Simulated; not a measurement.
# LaBr3, r2SCAN: a self-consistent calculation at fixed positions

Program: an electronic-structure code (development build), plane waves with its own PAW datasets. The system is an isolated atom, molecule or cluster in a periodic box.

## Input

Lengths are in Å, energies in eV and positions fractional. Keys for the starting density, mixing and convergence are left out.

```yaml
crystal:
  lattice:
    - [13.384574, 0.0, 0.0]
    - [0.0, 16.488131, 0.0]
    - [0.0, 0.0, 16.262243]
  atoms:
    - { symbol: La, position: [0.478949544, 0.530176363, 0.514967734] }
    - { symbol: Br, position: [0.434613543, 0.344323785, 0.541660845] }
    - { symbol: Br, position: [0.575835904, 0.586532777, 0.349106566] }
    - { symbol: Br, position: [0.424164096, 0.655676215, 0.650893434] }
kpoints:
  mp_grid: { grid: [1, 1, 1], shift: [0.0, 0.0, 0.0] }
magnetization:
  spin_polarized: false
scf:
  occupations: { method: fermi_dirac, width: 0.0535 }
  lower_state_search: "off"
hamiltonian:
  pseudopotentials: { kind: paw }
  xc: r2scan
basis:
  ecutwfc: 500
```

## Result

- Free energy: -14648.1842 eV per cell, -3662.0460 eV per atom (its zero depends on the PAW datasets)
- Energy extrapolated to zero smearing: -14648.1842 eV per cell
- Valence electrons: 32
- k-points at the start of the run: 1
- Spin: not polarised

Electrons near each atom are the smooth valence density's integral over a sphere (radii in Å: La 1.40, Br 1.40). The spheres may overlap, only waves up to 11 Å⁻¹ are summed, and the values aren't ionic charges.

| Atom | Electrons |
|---|---|
| La 1 | 7.94 |
| Br 2 | 6.00 |
| Br 3 | 6.00 |
| Br 4 | 6.00 |

Long-wave Fourier components of the smooth valence density, as its integral over the cell times exp(-iG·r), in electrons:

| h k l | d, Å | Re | Im |
|---|---|---|---|
| 0 1 0 | 16.488 | -23.5 | 5.47 |
| 0 0 1 | 16.262 | -24.7 | 2.73 |
| 1 0 0 | 13.385 | -28.3 | -4.05 |
| 0 1 1 | 11.578 | 18.0 | -1.84 |
| 0 1 -1 | 11.578 | 18.9 | -1.44 |
| 1 1 0 | 10.392 | 19.9 | -2.86 |
| 1 -1 0 | 10.392 | 22.0 | 6.46 |
| 1 0 1 | 10.334 | 28.0 | 1.36 |
| 1 0 -1 | 10.334 | 16.2 | 6.24 |
| 1 1 1 | 8.757 | -18.9 | 2.39 |
| 1 1 -1 | 8.757 | -11.6 | -3.62 |
| 1 -1 1 | 8.757 | -22.3 | -5.93 |
| 1 -1 -1 | 8.757 | -13.6 | -0.97 |
| 0 2 0 | 8.244 | 6.12 | -8.85 |

This state isn't known to be the ground state.
